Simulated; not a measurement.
# Ni3W3P3, RPBE: a self-consistent calculation at fixed positions

Program: an electronic-structure code (development build), plane waves with its own PAW datasets. The cell is a known structure type with other elements put in, then strained and with its atoms displaced. It was generated, and needn't be a real material.

## Input

Lengths are in Å, energies in eV and positions fractional. Keys for the starting density, mixing and convergence are left out.

```yaml
crystal:
  lattice:
    - [2.935907, 5.031348, 0.006314]
    - [-2.977658, 5.055453, 0.005792]
    - [0.00033, 0.004417, 3.748833]
  atoms:
    - { symbol: Ni, position: [0.241171, 0.760386, 0.994034] }
    - { symbol: Ni, position: [0.760384, 0.992543, 0.015677] }
    - { symbol: Ni, position: [0.989878, 0.264171, 0.982889] }
    - { symbol: W, position: [0.583142, 0.408449, 0.472354] }
    - { symbol: W, position: [0.426606, 0.00935, 0.491564] }
    - { symbol: W, position: [0.987228, 0.592573, 0.482436] }
    - { symbol: P, position: [0.345176, 0.32475, 0.999446] }
    - { symbol: P, position: [0.671715, 0.657567, 0.992429] }
    - { symbol: P, position: [0.991011, 0.003885, 0.522019] }
kpoints:
  mp_grid: { grid: [4, 4, 5], shift: [0.0, 0.0, 0.5] }
magnetization:
  spin_polarized: false
scf:
  occupations: { method: fermi_dirac }
  lower_state_search: "off"
hamiltonian:
  pseudopotentials: { kind: paw }
  xc: rpbe
basis:
  ecutwfc: 420
```

## Result

- Free energy: -51006.1257 eV per cell, -5667.3473 eV per atom (its zero depends on the PAW datasets)
- Energy extrapolated to zero smearing: -51006.0328 eV per cell
- Valence electrons: 111
- k-points at the start of the run: 42
- Spin: not polarised

Electrons near each atom are the smooth valence density's integral over a sphere (radii in Å: Ni 1.38, W 1.40, P 1.39). The spheres may overlap, only waves up to 11 Å⁻¹ are summed, and the values aren't ionic charges.

| Atom | Electrons |
|---|---|
| Ni 1 | 18.24 |
| Ni 2 | 18.47 |
| Ni 3 | 18.40 |
| W 4 | 12.67 |
| W 5 | 12.57 |
| W 6 | 12.63 |
| P 7 | 5.44 |
| P 8 | 5.52 |
| P 9 | 5.40 |

Long-wave Fourier components of the smooth valence density, as its integral over the cell times exp(-iG·r), in electrons:

| h k l | d, Å | Re | Im |
|---|---|---|---|
| 0 1 0 | 5.120 | 8.35 | -0.09 |
| 1 0 0 | 5.083 | 9.57 | 2.90 |
| 1 1 0 | 5.043 | 7.45 | 1.52 |
| 0 0 1 | 3.749 | 20.0 | -1.92 |
| 0 1 1 | 3.026 | 15.2 | 1.20 |
| 0 1 -1 | 3.023 | 13.9 | 0.90 |
| 1 0 1 | 3.019 | 19.4 | 2.12 |
| 1 0 -1 | 3.015 | 14.9 | -2.45 |
| 1 1 1 | 3.012 | 19.2 | -0.78 |
| 1 1 -1 | 3.005 | 12.8 | -1.68 |
| 1 -1 0 | 2.957 | -17.6 | 10.4 |
| 1 2 0 | 2.933 | -17.0 | 15.8 |
| 2 1 0 | 2.913 | -15.5 | -14.3 |
| 0 2 0 | 2.560 | -1.63 | 4.11 |

This state isn't known to be the ground state.
